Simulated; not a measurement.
# Br8In4, r2SCAN: a self-consistent calculation at fixed positions

Program: an electronic-structure code (development build), plane waves with its own PAW datasets. The cell is a known structure type with other elements put in, at an estimated volume. It was generated, and needn't be a real material. It carries a charge of +1 e.

## Input

Lengths are in Å, energies in eV and positions fractional. Keys for the starting density, mixing and convergence are left out.

```yaml
crystal:
  lattice:
    - [6.542449, 0.0, 0.0]
    - [0.0, 6.542449, 0.0]
    - [0.0, 0.0, 6.542449]
  atoms:
    - { symbol: Br, position: [0.38, 0.38, 0.38] }
    - { symbol: Br, position: [0.12, 0.62, 0.88] }
    - { symbol: Br, position: [0.88, 0.12, 0.62] }
    - { symbol: Br, position: [0.62, 0.88, 0.12] }
    - { symbol: Br, position: [0.62, 0.62, 0.62] }
    - { symbol: Br, position: [0.88, 0.38, 0.12] }
    - { symbol: Br, position: [0.12, 0.88, 0.38] }
    - { symbol: Br, position: [0.38, 0.12, 0.88] }
    - { symbol: In, position: [0.0, 0.0, 0.0] }
    - { symbol: In, position: [0.5, 0.0, 0.5] }
    - { symbol: In, position: [0.5, 0.5, 0.0] }
    - { symbol: In, position: [0.0, 0.5, 0.5] }
kpoints:
  mp_grid: { grid: [3, 3, 3], shift: [0.0, 0.0, 0.0] }
magnetization:
  spin_polarized: false
scf:
  occupations: { method: tetrahedron }
  lower_state_search: "off"
hamiltonian:
  pseudopotentials: { kind: paw }
  xc: r2scan
total_charge: 1
basis:
  ecutwfc: 500
```

## Result

- Free energy: -44802.2857 eV per cell, -3733.5238 eV per atom (its zero depends on the PAW datasets)
- Valence electrons: 107
- k-points at the start of the run: 4
- Spin: not polarised

Electrons near each atom are the smooth valence density's integral over a sphere (radii in Å: Br 1.40, In 1.40). The spheres may overlap, only waves up to 11 Å⁻¹ are summed, and the values aren't ionic charges.

| Atom | Electrons |
|---|---|
| Br 1 | 6.20 |
| Br 2 | 6.20 |
| Br 3 | 6.20 |
| Br 4 | 6.20 |
| Br 5 | 6.20 |
| Br 6 | 6.20 |
| Br 7 | 6.20 |
| Br 8 | 6.20 |
| In 9 | 11.36 |
| In 10 | 11.36 |
| In 11 | 11.36 |
| In 12 | 11.36 |

Long-wave Fourier components of the smooth valence density, as the integral over the cell of the density times exp(-iG·r), in electrons:

| h k l | d, Å | Re | Im |
|---|---|---|---|
| 1 1 1 | 3.777 | 23.1 | 0.00 |
| 1 1 -1 | 3.777 | 23.1 | 0.00 |
| 1 -1 1 | 3.777 | 23.1 | 0.00 |
| 1 -1 -1 | 3.777 | 23.1 | 0.00 |
| 0 0 2 | 3.271 | 33.6 | 0.00 |
| 0 2 0 | 3.271 | 33.6 | 0.00 |
| 2 0 0 | 3.271 | 33.6 | 0.00 |
| 0 2 1 | 2.926 | 15.1 | 0.00 |
| 0 2 -1 | 2.926 | -15.1 | 0.00 |
| 1 0 2 | 2.926 | 15.1 | 0.00 |
| 1 0 -2 | 2.926 | -15.1 | 0.00 |
| 2 1 0 | 2.926 | 15.1 | 0.00 |
| 2 -1 0 | 2.926 | -15.1 | 0.00 |
| 1 1 2 | 2.671 | -8.92 | 0.00 |

This state isn't known to be the ground state.
